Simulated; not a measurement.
# Si2Ir2Tb, PBE: a self-consistent calculation at fixed positions

Program: an electronic-structure code (development build), plane waves with its own PAW datasets. The cell matches entry 1538571 of the Crystallography Open Database, at 0.962 times its volume per atom.

## Input

Lengths are in Å, energies in eV and positions fractional. Keys for the starting density, mixing and convergence are left out.

```yaml
crystal:
  lattice:
    - [-1.99421533, 1.99421533, 4.9065595]
    - [1.99421533, -1.99421533, 4.9065595]
    - [1.99421533, 1.99421533, -4.9065595]
  atoms:
    - { symbol: Si, position: [0.372, 0.372, 0.0] }
    - { symbol: Si, position: [0.628, 0.628, 0.0] }
    - { symbol: Ir, position: [0.75, 0.25, 0.5] }
    - { symbol: Ir, position: [0.25, 0.75, 0.5] }
    - { symbol: Tb, position: [0.0, 0.0, 0.0] }
kpoints:
  mp_grid: { grid: [5, 5, 6], shift: [0.0, 0.0, 0.5] }
magnetization:
  spin_polarized: true
scf:
  occupations: { method: cold, width: 0.0468 }
hamiltonian:
  pseudopotentials: { kind: paw }
  xc: pbe
basis:
  ecutwfc: 420
```

## Result

- Free energy: -35090.8769 eV per cell, -7018.1754 eV per atom (its zero depends on the PAW datasets)
- Energy extrapolated to zero smearing: -35090.8772 eV per cell
- Valence electrons: 61
- k-points at the start of the run: 75 (the crystal's symmetry wasn't imposed)
- Spin: collinear
- Total spin moment of the cell: about 5.9 μB

Electrons near each atom are the smooth valence density's integral over a sphere (radii in Å: Si 1.40, Ir 1.40, Tb 1.40). The spheres may overlap, only waves up to 11 Å⁻¹ are summed, and the values aren't ionic charges. The spin moments are the program's own, from other spheres that don't overlap.

| Atom | Electrons | Spin moment, μB |
|---|---|---|
| Si 1 | 4.37 | -0.01 |
| Si 2 | 4.37 | -0.01 |
| Ir 3 | 16.51 | 0.01 |
| Ir 4 | 16.51 | 0.01 |
| Tb 5 | 16.83 | 5.84 |

Long-wave Fourier components of the smooth valence density, as its integral over the cell times exp(-iG·r), in electrons:

| h k l | d, Å | Re | Im |
|---|---|---|---|
| 1 1 -1 | 4.907 | -12.4 | 0.00 |
| 1 0 -1 | 3.695 | 10.9 | 0.00 |
| 0 1 0 | 3.695 | 10.9 | 0.00 |
| 0 1 -1 | 3.695 | 10.9 | 0.00 |
| 1 0 0 | 3.695 | 10.9 | 0.00 |
| 0 0 1 | 2.820 | -6.00 | 0.00 |
| 1 -1 0 | 2.820 | -6.00 | 0.00 |
| 1 2 -2 | 2.529 | 10.8 | 0.00 |
| 1 2 -1 | 2.529 | 10.8 | 0.00 |
| 2 1 -2 | 2.529 | 10.8 | 0.00 |
| 2 1 -1 | 2.529 | 10.8 | 0.00 |
| 2 2 -2 | 2.453 | 24.1 | 0.00 |
| 2 0 -1 | 2.445 | 25.2 | 0.00 |
| 0 2 -1 | 2.445 | 25.2 | 0.00 |

This state isn't known to be the ground state. An open f shell has many self-consistent states, and a run often ends in a higher one.
